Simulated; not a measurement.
# NiSr2Te6, a composed functional: a self-consistent calculation at fixed positions

Program: an electronic-structure code (development build), plane waves with its own PAW datasets. The cell is a known structure type with other elements put in, at an estimated volume. It was generated, and needn't be a real material.

## Input

Lengths are in Å, energies in eV and positions fractional. Keys for the starting density, mixing and convergence are left out.

```yaml
crystal:
  lattice:
    - [0.0, 5.018849, 5.018849]
    - [5.018849, 0.0, 5.018849]
    - [5.018849, 5.018849, 0.0]
  atoms:
    - { symbol: Ni, position: [0.0, 0.0, 0.0] }
    - { symbol: Sr, position: [0.25, 0.25, 0.25] }
    - { symbol: Sr, position: [0.75, 0.75, 0.75] }
    - { symbol: Te, position: [0.777, 0.223, 0.223] }
    - { symbol: Te, position: [0.223, 0.777, 0.223] }
    - { symbol: Te, position: [0.223, 0.777, 0.777] }
    - { symbol: Te, position: [0.777, 0.223, 0.777] }
    - { symbol: Te, position: [0.223, 0.223, 0.777] }
    - { symbol: Te, position: [0.777, 0.777, 0.223] }
kpoints:
  mp_grid: { grid: [3, 3, 3], shift: [0.0, 0.0, 0.0] }
magnetization:
  spin_polarized: false
scf:
  occupations: { method: fermi_dirac }
  lower_state_search: "off"
hamiltonian:
  pseudopotentials: { kind: paw }
  xc: { exchange: { b88: 0.4, rpbe: 0.6 }, correlation: lyp }
basis:
  ecutwfc: 420
```

## Result

- Free energy: -54889.6427 eV per cell, -6098.8492 eV per atom (its zero depends on the PAW datasets)
- Energy extrapolated to zero smearing: -54889.5071 eV per cell
- Valence electrons: 134
- k-points at the start of the run: 4
- Spin: not polarised

Electrons near each atom are the smooth valence density's integral over a sphere (radii in Å: Ni 1.38, Sr 1.40, Te 1.40). The spheres may overlap, only waves up to 11 Å⁻¹ are summed, and the values aren't ionic charges.

| Atom | Electrons |
|---|---|
| Ni 1 | 19.56 |
| Sr 2 | 8.00 |
| Sr 3 | 8.00 |
| Te 4 | 14.31 |
| Te 5 | 14.31 |
| Te 6 | 14.31 |
| Te 7 | 14.31 |
| Te 8 | 14.31 |
| Te 9 | 14.31 |

Long-wave Fourier components of the smooth valence density, as its integral over the cell times exp(-iG·r), in electrons:

| h k l | d, Å | Re | Im |
|---|---|---|---|
| 0 0 1 | 5.795 | 30.3 | 0.00 |
| 0 1 0 | 5.795 | 30.3 | 0.00 |
| 1 0 0 | 5.795 | 30.3 | 0.00 |
| 1 1 1 | 5.795 | 30.3 | 0.00 |
| 0 1 1 | 5.019 | 29.1 | 0.00 |
| 1 0 1 | 5.019 | 29.1 | 0.00 |
| 1 1 0 | 5.019 | 29.1 | 0.00 |
| 0 1 -1 | 3.549 | 6.38 | 0.00 |
| 1 0 -1 | 3.549 | 6.38 | 0.00 |
| 1 1 2 | 3.549 | 6.38 | 0.00 |
| 1 2 1 | 3.549 | 6.38 | 0.00 |
| 1 -1 0 | 3.549 | 6.38 | 0.00 |
| 2 1 1 | 3.549 | 6.38 | 0.00 |
| 0 1 2 | 3.026 | 11.0 | 0.00 |

This state isn't known to be the ground state.
